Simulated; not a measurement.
# VPt3, PBE: a self-consistent calculation at fixed positions

Program: an electronic-structure code (development build), plane waves with its own PAW datasets. The cell is strained, with displaced atoms. It was generated, and needn't be a real material.

## Input

Lengths are in Å, energies in eV and positions fractional. Keys for the starting density, mixing and convergence are left out.

```yaml
crystal:
  lattice:
    - [3.829759, 0.085783, -0.006032]
    - [0.085783, 3.781186, -0.020204]
    - [-0.006032, -0.020204, 3.904804]
  atoms:
    - { symbol: V, position: [0.006524, 0.0604, 0.970956] }
    - { symbol: Pt, position: [0.004919, 0.493471, 0.438816] }
    - { symbol: Pt, position: [0.484107, 0.95185, 0.537278] }
    - { symbol: Pt, position: [0.540571, 0.436568, 0.00971] }
kpoints:
  mp_grid: { grid: [5, 5, 5], shift: [0.0, 0.0, 0.5] }
magnetization:
  spin_polarized: false
scf:
  occupations: { method: fermi_dirac }
  lower_state_search: "off"
hamiltonian:
  pseudopotentials: { kind: paw }
  xc: pbe
basis:
  ecutwfc: 420
```

## Result

- Free energy: -40481.6613 eV per cell, -10120.4153 eV per atom (its zero depends on the PAW datasets)
- Energy extrapolated to zero smearing: -40481.5875 eV per cell
- Valence electrons: 67
- k-points at the start of the run: 63
- Spin: not polarised

Electrons near each atom are the smooth valence density's integral over a sphere (radii in Å: V 1.40, Pt 1.40). The spheres may overlap, only waves up to 11 Å⁻¹ are summed, and the values aren't ionic charges.

| Atom | Electrons |
|---|---|
| V 1 | 12.79 |
| Pt 2 | 17.40 |
| Pt 3 | 17.32 |
| Pt 4 | 17.48 |

Long-wave Fourier components of the smooth valence density, as its integral over the cell times exp(-iG·r), in electrons:

| h k l | d, Å | Re | Im |
|---|---|---|---|
| 0 0 1 | 3.905 | -2.29 | -0.90 |
| 1 0 0 | 3.827 | -2.87 | 1.19 |
| 0 1 0 | 3.778 | -3.54 | -5.31 |
| 1 1 0 | 2.751 | -2.18 | -5.80 |
| 1 0 -1 | 2.737 | -1.86 | 7.49 |
| 0 1 -1 | 2.729 | -1.49 | -16.9 |
| 1 0 1 | 2.729 | -1.19 | -0.58 |
| 0 1 1 | 2.701 | -2.54 | -1.40 |
| 1 -1 0 | 2.630 | -4.18 | -0.67 |
| 1 1 -1 | 2.259 | 26.2 | -0.36 |
| 1 1 1 | 2.239 | 28.4 | 3.33 |
| 1 -1 1 | 2.187 | 24.6 | -2.55 |
| 1 -1 -1 | 2.176 | 26.0 | -6.10 |
| 0 0 2 | 1.952 | 20.9 | 2.72 |

This state isn't known to be the ground state.
